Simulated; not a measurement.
# Cl2B6Zn4, r2SCAN: a self-consistent calculation at fixed positions

Program: an electronic-structure code (development build), plane waves with its own PAW datasets. The cell is a slab in vacuum. It was generated, and needn't be a real material.

## Input

Lengths are in Å, energies in eV and positions fractional. Keys for the starting density, mixing and convergence are left out.

```yaml
crystal:
  lattice:
    - [3.388985, 0.0, 0.0]
    - [-0.71336, 13.601823, 0.0]
    - [0.0, 0.0, 18.97627579]
  atoms:
    - { symbol: Cl, position: [0.237445, 0.505453, 0.50541061] }
    - { symbol: Cl, position: [0.224956, 0.000899, 0.48962686] }
    - { symbol: B, position: [0.974039, 0.2515, 0.47054486] }
    - { symbol: B, position: [0.989349, 0.750744, 0.52735332] }
    - { symbol: B, position: [0.279081, 0.2552, 0.55186045] }
    - { symbol: B, position: [0.453303, 0.752239, 0.5317094] }
    - { symbol: B, position: [0.494145, 0.253952, 0.47600695] }
    - { symbol: B, position: [0.25398, 0.741719, 0.44890835] }
    - { symbol: Zn, position: [0.714872, 0.373757, 0.55207228] }
    - { symbol: Zn, position: [0.763514, 0.869691, 0.45300442] }
    - { symbol: Zn, position: [0.741408, 0.130844, 0.54962269] }
    - { symbol: Zn, position: [0.747656, 0.624381, 0.44792772] }
kpoints:
  mp_grid: { grid: [5, 2, 1], shift: [0.0, 0.0, 0.0] }
magnetization:
  spin_polarized: false
scf:
  occupations: { method: fermi_dirac }
  lower_state_search: "off"
hamiltonian:
  pseudopotentials: { kind: paw }
  xc: r2scan
efield:
  axis: 3
  dipole_correction: true
basis:
  ecutwfc: 500
```

## Result

- Free energy: -16400.5911 eV per cell, -1366.7159 eV per atom (its zero depends on the PAW datasets)
- Energy extrapolated to zero smearing: -16400.4449 eV per cell
- Valence electrons: 80
- k-points at the start of the run: 6
- Spin: not polarised

Electrons near each atom are the smooth valence density's integral over a sphere (radii in Å: Cl 1.28, B 1.15, Zn 1.40). The spheres may overlap, only waves up to 11 Å⁻¹ are summed, and the values aren't ionic charges.

| Atom | Electrons |
|---|---|
| Cl 1 | 6.23 |
| Cl 2 | 6.22 |
| B 3 | 2.99 |
| B 4 | 3.15 |
| B 5 | 2.95 |
| B 6 | 3.10 |
| B 7 | 3.27 |
| B 8 | 2.91 |
| Zn 9 | 11.13 |
| Zn 10 | 11.10 |
| Zn 11 | 11.04 |
| Zn 12 | 11.07 |

Long-wave Fourier components of the smooth valence density, as its integral over the cell times exp(-iG·r), in electrons:

| h k l | d, Å | Re | Im |
|---|---|---|---|
| 0 0 1 | 18.976 | -75.9 | 0.09 |
| 0 1 0 | 13.602 | -0.84 | 0.08 |
| 0 1 1 | 11.055 | 10.8 | -0.58 |
| 0 1 -1 | 11.055 | -9.40 | 0.36 |
| 0 0 2 | 9.488 | 64.7 | -0.12 |
| 0 1 2 | 7.782 | -18.7 | 1.11 |
| 0 1 -2 | 7.782 | 18.2 | -0.74 |
| 0 2 0 | 6.801 | -5.24 | -0.34 |
| 0 2 1 | 6.402 | 3.90 | -0.14 |
| 0 2 -1 | 6.402 | 5.22 | 0.69 |
| 0 0 3 | 6.325 | -48.6 | 0.04 |
| 0 1 3 | 5.736 | 23.5 | -1.62 |
| 0 1 -3 | 5.736 | -24.2 | 1.07 |
| 0 2 2 | 5.528 | -1.63 | 0.68 |

This state isn't known to be the ground state.
